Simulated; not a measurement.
# LaO3Mn, r2SCAN with spin-orbit coupling: a self-consistent calculation at fixed positions

Program: an electronic-structure code (development build), plane waves with its own PAW datasets. The cell is strained, with displaced atoms. It was generated, and needn't be a real material.

## Input

Lengths are in Å, energies in eV and positions fractional. Keys for the starting density, mixing and convergence are left out.

```yaml
crystal:
  lattice:
    - [3.972553, -0.00071, 0.013207]
    - [-0.00071, 3.951359, -0.004187]
    - [0.013207, -0.004187, 3.960797]
  atoms:
    - { symbol: La, position: [0.006245, 0.991215, 0.976414] }
    - { symbol: O, position: [0.489218, 0.499389, 0.008872] }
    - { symbol: O, position: [0.997513, 0.52262, 0.472395] }
    - { symbol: O, position: [0.520275, 0.037262, 0.493835] }
    - { symbol: Mn, position: [0.49072, 0.471532, 0.476408], spin: 4.5, spin_axis: [0.99999, -0.00018, 0.00332] }
kpoints:
  mp_grid: { grid: [5, 5, 5], shift: [0.5, 0.0, 0.5] }
magnetization:
  noncollinear: true
  spin_orbit: true
scf:
  occupations: { method: fermi_dirac, width: 0.0674 }
hamiltonian:
  pseudopotentials: { kind: paw_fr }
  xc: r2scan
basis:
  ecutwfc: 500
```

## Result

- Free energy: -11865.5361 eV per cell, -2373.1072 eV per atom (its zero depends on the PAW datasets)
- Energy extrapolated to zero smearing: -11865.5310 eV per cell
- Valence electrons: 44
- k-points at the start of the run: 125
- Spin: spinor wavefunctions
- Total spin moment of the cell: about (4.0, 0.0, 0.0) μB

Electrons near each atom are the smooth valence density's integral over a sphere (radii in Å: La 1.40, O 0.95, Mn 1.40). The spheres may overlap, only waves up to 11 Å⁻¹ are summed, and the values aren't ionic charges. The spin moments are the program's own, under a smooth weight round each atom that overlaps its neighbours', so an atom can show some of a neighbour's spin and they needn't add up to the total.

| Atom | Electrons | Spin moment (x, y, z), μB |
|---|---|---|
| La 1 | 8.01 | 0.03, 0.00, 0.00 |
| O 2 | 5.74 | 0.37, 0.00, 0.00 |
| O 3 | 5.72 | 0.33, 0.00, 0.00 |
| O 4 | 5.79 | 0.49, 0.00, 0.00 |
| Mn 5 | 15.63 | 3.45, 0.00, 0.01 |

Long-wave Fourier components of the smooth valence density, as the integral over the cell of the density times exp(-iG·r), in electrons:

| h k l | d, Å | Re | Im |
|---|---|---|---|
| 1 0 0 | 3.973 | -11.1 | -0.53 |
| 0 0 1 | 3.961 | -11.0 | -2.27 |
| 0 1 0 | 3.951 | -11.1 | -2.25 |
| 1 0 1 | 2.814 | 8.88 | 1.15 |
| 1 -1 0 | 2.802 | 9.00 | -2.40 |
| 1 1 0 | 2.801 | 9.04 | 4.80 |
| 0 1 -1 | 2.800 | 8.94 | -0.46 |
| 1 0 -1 | 2.796 | 8.92 | -2.11 |
| 0 1 1 | 2.794 | 8.49 | 5.09 |
| 1 -1 1 | 2.294 | 4.34 | 1.63 |
| 1 1 1 | 2.290 | 4.96 | -3.78 |
| 1 1 -1 | 2.284 | 4.06 | -3.07 |
| 1 -1 -1 | 2.281 | 4.71 | 2.36 |
| 2 0 0 | 1.986 | 17.7 | 0.51 |

This state isn't known to be the ground state.
